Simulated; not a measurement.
# Sb3Ti2Cd, a composed functional: a self-consistent calculation at fixed positions

Program: an electronic-structure code (development build), plane waves with its own PAW datasets. The cell is a known structure type with other elements put in, at an estimated volume. It was generated, and needn't be a real material.

## Input

Lengths are in Å, energies in eV and positions fractional. Keys for the starting density, mixing and convergence are left out.

```yaml
crystal:
  lattice:
    - [4.06303, 0.0, 0.0]
    - [0.0, 4.06303, 0.0]
    - [0.0, 0.0, 8.951237]
  atoms:
    - { symbol: Sb, position: [0.0, 0.5, 0.3835] }
    - { symbol: Sb, position: [0.5, 0.0, 0.6165] }
    - { symbol: Ti, position: [0.0, 0.5, 0.7315] }
    - { symbol: Ti, position: [0.5, 0.0, 0.2685] }
    - { symbol: Sb, position: [0.5, 0.5, 0.0] }
    - { symbol: Cd, position: [0.0, 0.0, 0.0] }
kpoints:
  mp_grid: { grid: [3, 3, 1], shift: [0, 0, 0] }
magnetization:
  spin_polarized: false
scf:
  occupations: { method: fermi_dirac }
hamiltonian:
  pseudopotentials: { kind: paw }
  xc:
    exchange: pbe
    correlation: pbe
    exx: { coeff: 0.183, omega: 0.149 }
basis:
  ecutwfc: 420
```

## Result

The hybrid ran on the mesh above. Its free energy and density were then corrected to a 5×5×2 mesh, by adding the change that a PBE run showed between the two meshes.

- Free energy: -32719.1189 eV per cell, -5453.1865 eV per atom (its zero depends on the PAW datasets)
- Valence electrons: 89
- k-points at the start of the run: 3
- Spin: not polarised

Electrons near each atom are the smooth valence density's integral over a sphere (radii in Å: Sb 1.40, Ti 1.40, Cd 1.40). The spheres may overlap, only waves up to 11 Å⁻¹ are summed, and the values aren't ionic charges.

| Atom | Electrons |
|---|---|
| Sb 1 | 13.02 |
| Sb 2 | 13.02 |
| Ti 3 | 10.48 |
| Ti 4 | 10.48 |
| Sb 5 | 13.15 |
| Cd 6 | 18.83 |

Long-wave Fourier components of the smooth valence density, as its integral over the cell times exp(-iG·r), in electrons:

| h k l | d, Å | Re | Im |
|---|---|---|---|
| 0 0 1 | 8.951 | 9.54 | 0.00 |
| 0 0 2 | 4.476 | 12.4 | 0.00 |
| 0 1 0 | 4.063 | 4.87 | 0.00 |
| 1 0 0 | 4.063 | 4.87 | 0.00 |
| 0 1 1 | 3.700 | 4.82 | -2.68 |
| 0 1 -1 | 3.700 | 4.82 | 2.68 |
| 1 0 1 | 3.700 | 4.82 | 2.68 |
| 1 0 -1 | 3.700 | 4.82 | -2.68 |
| 0 1 2 | 3.008 | 4.58 | -14.3 |
| 0 1 -2 | 3.008 | 4.58 | 14.3 |
| 1 0 2 | 3.008 | 4.58 | 14.3 |
| 1 0 -2 | 3.008 | 4.58 | -14.3 |
| 0 0 3 | 2.984 | 37.4 | 0.00 |
| 1 1 0 | 2.873 | -9.25 | 0.00 |

This state isn't known to be the ground state.
